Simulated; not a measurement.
# AgF11PtZr2, PBE: a self-consistent calculation at fixed positions

Program: an electronic-structure code (development build), plane waves with its own PAW datasets. The cell is a known structure type with other elements put in, then strained and with its atoms displaced. It was generated, and needn't be a real material.

## Input

Lengths are in Å, energies in eV and positions fractional. Keys for the starting density, mixing and convergence are left out.

```yaml
crystal:
  lattice:
    - [4.908675, 3.609869, -0.045511]
    - [4.877834, -3.568618, -0.056086]
    - [3.620731, 0.00431, -6.998199]
  atoms:
    - { symbol: Ag, position: [0.986308, 0.998095, 0.974362] }
    - { symbol: F, position: [0.222446, 0.818594, 0.683911] }
    - { symbol: F, position: [0.218087, 0.759262, 0.284784] }
    - { symbol: F, position: [0.77186, 0.205243, 0.327447] }
    - { symbol: F, position: [0.813627, 0.227024, 0.703468] }
    - { symbol: Pt, position: [0.965637, 0.014565, 0.510589] }
    - { symbol: F, position: [0.257853, 0.285785, 0.9155] }
    - { symbol: F, position: [0.719826, 0.717524, 0.101474] }
    - { symbol: F, position: [0.308715, 0.673931, 0.994921] }
    - { symbol: F, position: [0.649959, 0.349183, 0.987982] }
    - { symbol: Zr, position: [0.479831, 0.492979, 0.761059] }
    - { symbol: Zr, position: [0.504831, 0.503332, 0.23843] }
    - { symbol: F, position: [0.261881, 0.251855, 0.372616] }
    - { symbol: F, position: [0.75966, 0.727583, 0.657905] }
    - { symbol: F, position: [0.525457, 0.508287, 0.497249] }
kpoints:
  mp_grid: { grid: [3, 4, 3], shift: [0.5, 0.0, 0.5] }
magnetization:
  spin_polarized: false
scf:
  occupations: { method: fermi_dirac }
  lower_state_search: "off"
hamiltonian:
  pseudopotentials: { kind: paw }
  xc: pbe
basis:
  ecutwfc: 420
```

## Result

- Free energy: -37381.9229 eV per cell, -2492.1282 eV per atom (its zero depends on the PAW datasets)
- Energy extrapolated to zero smearing: -37381.8093 eV per cell
- Valence electrons: 138
- k-points at the start of the run: 19
- Spin: not polarised

Electrons near each atom are the smooth valence density's integral over a sphere (radii in Å: Ag 1.40, F 0.96, Pt 1.40, Zr 1.40). The spheres may overlap, only waves up to 11 Å⁻¹ are summed, and the values aren't ionic charges.

| Atom | Electrons |
|---|---|
| Ag 1 | 17.77 |
| F 2 | 6.68 |
| F 3 | 6.71 |
| F 4 | 6.74 |
| F 5 | 6.70 |
| Pt 6 | 16.67 |
| F 7 | 6.74 |
| F 8 | 6.77 |
| F 9 | 6.70 |
| F 10 | 6.72 |
| Zr 11 | 10.31 |
| Zr 12 | 10.38 |
| F 13 | 6.68 |
| F 14 | 6.67 |
| F 15 | 6.80 |

Long-wave Fourier components of the smooth valence density, as its integral over the cell times exp(-iG·r), in electrons:

| h k l | d, Å | Re | Im |
|---|---|---|---|
| 0 0 1 | 6.960 | 2.82 | 4.73 |
| 1 0 0 | 5.547 | 4.84 | 3.49 |
| 0 1 0 | 5.498 | 2.25 | -0.79 |
| 1 0 1 | 5.151 | -5.29 | 2.05 |
| 0 1 1 | 5.129 | -4.93 | 7.40 |
| 1 1 1 | 4.822 | -0.57 | 5.24 |
| 1 1 0 | 4.323 | 63.1 | 1.44 |
| 1 0 -1 | 3.818 | 0.95 | -8.99 |
| 0 1 -1 | 3.795 | -2.77 | -0.62 |
| 1 1 2 | 3.682 | 2.46 | 6.81 |
| 1 -1 0 | 3.589 | 41.9 | 3.45 |
| 0 0 2 | 3.480 | 14.0 | 4.03 |
| 1 0 2 | 3.447 | 39.7 | 3.66 |
| 0 1 2 | 3.446 | 46.6 | -2.31 |

This state isn't known to be the ground state.
